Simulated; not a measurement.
# Pd2Si2Sr, a composed functional: a self-consistent calculation at fixed positions

Program: an electronic-structure code (development build), plane waves with its own PAW datasets. The cell is a known structure type with other elements put in, then strained and with its atoms displaced. It was generated, and needn't be a real material.

## Input

Lengths are in Å, energies in eV and positions fractional. Keys for the starting density, mixing and convergence are left out.

```yaml
crystal:
  lattice:
    - [-0.023302, 4.249995, 0.031697]
    - [4.36496, -0.023302, 0.028702]
    - [2.13666, 2.075612, -5.04914]
  atoms:
    - { symbol: Pd, position: [0.763698, 0.244119, 0.49895] }
    - { symbol: Pd, position: [0.233784, 0.761064, 0.507835] }
    - { symbol: Si, position: [0.379113, 0.371345, 0.244683] }
    - { symbol: Si, position: [0.62068, 0.618883, 0.740926] }
    - { symbol: Sr, position: [0.006115, 0.000354, 0.993385] }
kpoints:
  mp_grid: { grid: [5, 5, 4], shift: [0.0, 0.0, 0.0] }
magnetization:
  spin_polarized: false
scf:
  occupations: { method: fermi_dirac }
  lower_state_search: "off"
hamiltonian:
  pseudopotentials: { kind: paw }
  xc: { exchange: r2scan, correlation: pbe }
basis:
  ecutwfc: 500
```

## Result

- Free energy: -18807.0199 eV per cell, -3761.4040 eV per atom (its zero depends on the PAW datasets)
- Energy extrapolated to zero smearing: -18806.9765 eV per cell
- Valence electrons: 54
- k-points at the start of the run: 51
- Spin: not polarised

Electrons near each atom are the smooth valence density's integral over a sphere (radii in Å: Pd 1.40, Si 1.40, Sr 1.40). The spheres may overlap, only waves up to 11 Å⁻¹ are summed, and the values aren't ionic charges.

| Atom | Electrons |
|---|---|
| Pd 1 | 17.46 |
| Pd 2 | 17.47 |
| Si 3 | 3.44 |
| Si 4 | 3.53 |
| Sr 5 | 8.08 |

Long-wave Fourier components of the smooth valence density, as its integral over the cell times exp(-iG·r), in electrons:

| h k l | d, Å | Re | Im |
|---|---|---|---|
| 0 0 1 | 5.079 | -23.4 | 0.96 |
| 0 1 0 | 4.030 | 4.85 | -0.13 |
| 0 1 1 | 3.991 | 1.15 | 0.12 |
| 1 0 0 | 3.941 | 5.91 | -0.22 |
| 1 0 1 | 3.899 | 1.64 | -0.07 |
| 1 -1 0 | 3.062 | -16.5 | -0.81 |
| 1 1 1 | 3.028 | -16.7 | 0.89 |
| 0 1 -1 | 2.693 | 4.49 | -0.18 |
| 1 0 -1 | 2.668 | 2.33 | -0.43 |
| 0 1 2 | 2.658 | 7.19 | 0.30 |
| 1 0 2 | 2.629 | 5.59 | 0.23 |
| 1 1 0 | 2.624 | 24.6 | -0.34 |
| 1 -1 -1 | 2.623 | 24.2 | 0.63 |
| 1 -1 1 | 2.620 | 24.3 | 0.09 |

This state isn't known to be the ground state.
